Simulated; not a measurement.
# LaFeK3, PBE0: a self-consistent calculation at fixed positions

Program: an electronic-structure code (development build), plane waves with its own PAW datasets. The cell is a known structure type with other elements put in, at an estimated volume. It was generated, and needn't be a real material.

## Input

Lengths are in Å, energies in eV and positions fractional. Keys for the starting density, mixing and convergence are left out.

```yaml
crystal:
  lattice:
    - [0.0, 5.17507487, 0.0]
    - [5.17507487, 0.0, 0.0]
    - [2.58753794, 2.58753794, -5.91032449]
  atoms:
    - { symbol: La, position: [0.0, 0.0, 0.0], spin: 0.0 }
    - { symbol: Fe, position: [0.6636, 0.6636, 0.6728], spin: 4.0 }
    - { symbol: K, position: [0.43307, 0.43307, 0.13386], spin: 0.0 }
    - { symbol: K, position: [0.75686, 0.25686, 0.48628], spin: 0.0 }
    - { symbol: K, position: [0.25686, 0.75686, 0.48628], spin: 0.0 }
kpoints:
  mp_grid: { grid: [2, 2, 2], shift: [0, 0, 0] }
magnetization:
  spin_polarized: true
scf:
  occupations: { method: fermi_dirac }
hamiltonian:
  pseudopotentials: { kind: paw }
  xc: pbe0
basis:
  ecutwfc: 420
```

## Result

The hybrid ran on the mesh above. Its free energy and density were then corrected to a 4×4×3 mesh, by adding the change that a PBE run showed between the two meshes.

- Free energy: -15343.2321 eV per cell, -3068.6464 eV per atom (its zero depends on the PAW datasets)
- Valence electrons: 54
- Spin: collinear
- Total spin moment of the cell: about 1.4 μB

Electrons near each atom are the smooth valence density's integral over a sphere (radii in Å: La 1.40, Fe 1.40, K 1.40). The spheres may overlap, only waves up to 11 Å⁻¹ are summed, and the values aren't ionic charges. The spin moments are the program's own, from other spheres that don't overlap.

| Atom | Electrons | Spin moment, μB |
|---|---|---|
| La 1 | 8.11 | -0.29 |
| Fe 2 | 15.15 | 2.96 |
| K 3 | 7.95 | -0.01 |
| K 4 | 7.98 | -0.01 |
| K 5 | 7.98 | -0.01 |

Long-wave Fourier components of the smooth valence density, as its integral over the cell times exp(-iG·r), in electrons:

| h k l | d, Å | Re | Im |
|---|---|---|---|
| 0 0 1 | 5.910 | -8.50 | 6.18 |
| 0 1 0 | 4.741 | -6.42 | 9.17 |
| 0 1 1 | 4.741 | -6.42 | -9.17 |
| 1 0 0 | 4.741 | -6.42 | 9.17 |
| 1 0 1 | 4.741 | -6.42 | -9.17 |
| 1 1 1 | 3.659 | 11.9 | 0.00 |
| 1 -1 0 | 3.659 | 11.9 | 0.00 |
| 0 1 2 | 3.135 | 14.2 | 4.29 |
| 0 1 -1 | 3.135 | 14.2 | -4.29 |
| 1 0 2 | 3.135 | 14.2 | 4.29 |
| 1 0 -1 | 3.135 | 14.2 | -4.29 |
| 1 1 0 | 3.111 | 12.3 | -7.27 |
| 1 1 2 | 3.111 | 12.3 | 7.27 |
| 1 -1 1 | 3.111 | 12.3 | 7.26 |

This state isn't known to be the ground state.
